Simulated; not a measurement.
# Rh3Ga3Gd3, PBE +U: a self-consistent calculation at fixed positions

Program: an electronic-structure code (development build), plane waves with its own PAW datasets. The cell is a known structure type with other elements put in, at an estimated volume. It was generated, and needn't be a real material.

## Input

Lengths are in Å, energies in eV and positions fractional. Keys for the starting density, mixing and convergence are left out.

```yaml
crystal:
  lattice:
    - [3.61335, 6.258505, 0.0]
    - [-3.61335, 6.258505, 0.0]
    - [0.0, 0.0, 3.737882]
  atoms:
    - { symbol: Rh, position: [0.0, 0.0, 0.5] }
    - { symbol: Ga, position: [0.245, 0.755, 0.0] }
    - { symbol: Ga, position: [0.755, 0.0, 0.0] }
    - { symbol: Ga, position: [0.0, 0.245, 0.0] }
    - { symbol: Gd, position: [0.585, 0.415, 0.5] }
    - { symbol: Gd, position: [0.415, 0.0, 0.5] }
    - { symbol: Gd, position: [0.0, 0.585, 0.5] }
    - { symbol: Rh, position: [0.3333, 0.3334, 0.0] }
    - { symbol: Rh, position: [0.6667, 0.6666, 0.0] }
kpoints:
  mp_grid: { grid: [3, 3, 5], shift: [0.0, 0.0, 0.5] }
magnetization:
  spin_polarized: false
scf:
  occupations: { method: cold, width: 0.2087 }
hamiltonian:
  pseudopotentials: { kind: paw }
  xc: pbe
  hubbard:
    projectors: all-electron-ortho-atomic
    sites:
      - { species: Gd, l: f, u: 4.94, j: 0.53 }
      - { species: Rh, l: d, u: 2.42, j: 0.7 }
basis:
  ecutwfc: 420
```

## Result

- Free energy: -58534.6023 eV per cell, -6503.8447 eV per atom (its zero depends on the PAW datasets)
- Energy extrapolated to zero smearing: -58534.6779 eV per cell
- Valence electrons: 144
- k-points at the start of the run: 23 (the crystal's symmetry wasn't imposed)
- Spin: not polarised

Electrons near each atom are the smooth valence density's integral over a sphere (radii in Å: Rh 1.40, Ga 1.40, Gd 1.40). The spheres may overlap, only waves up to 11 Å⁻¹ are summed, and the values aren't ionic charges.

| Atom | Electrons |
|---|---|
| Rh 1 | 16.52 |
| Ga 2 | 12.15 |
| Ga 3 | 12.15 |
| Ga 4 | 12.15 |
| Gd 5 | 16.09 |
| Gd 6 | 16.09 |
| Gd 7 | 16.09 |
| Rh 8 | 16.41 |
| Rh 9 | 16.41 |

Eigenvalues of the Hubbard occupation matrices (for one spin):

- Rh 1 4d: 0.81 0.81 0.87 0.87 0.91
- Gd 5 4f: 0.00 0.00 0.00 0.94 0.97 0.97 0.98
- Gd 6 4f: 0.00 0.00 0.00 0.94 0.97 0.97 0.98
- Gd 7 4f: 0.00 0.00 0.00 0.94 0.97 0.97 0.98
- Rh 8 4d: 0.83 0.83 0.83 0.88 0.88
- Rh 9 4d: 0.83 0.83 0.83 0.88 0.88

Long-wave Fourier components of the smooth valence density, as the integral over the cell of the density times exp(-iG·r), in electrons:

| h k l | d, Å | Re | Im |
|---|---|---|---|
| 0 1 0 | 6.258 | 1.23 | 0.00 |
| 1 0 0 | 6.258 | 1.25 | 0.00 |
| 1 1 0 | 6.258 | 1.25 | 0.00 |
| 0 0 1 | 3.738 | 5.45 | 0.00 |
| 1 -1 0 | 3.613 | 12.6 | -3.83 |
| 1 2 0 | 3.613 | 12.6 | -3.83 |
| 2 1 0 | 3.613 | 12.6 | 3.83 |
| 0 1 1 | 3.209 | -4.74 | 0.00 |
| 0 1 -1 | 3.209 | -4.74 | 0.00 |
| 1 0 1 | 3.209 | -4.73 | 0.00 |
| 1 0 -1 | 3.209 | -4.73 | 0.00 |
| 1 1 1 | 3.209 | -4.73 | 0.00 |
| 1 1 -1 | 3.209 | -4.73 | 0.00 |
| 0 2 0 | 3.129 | 12.3 | 0.00 |

This state isn't known to be the ground state. Spin polarisation was switched off, and a magnetic state may lie much lower.
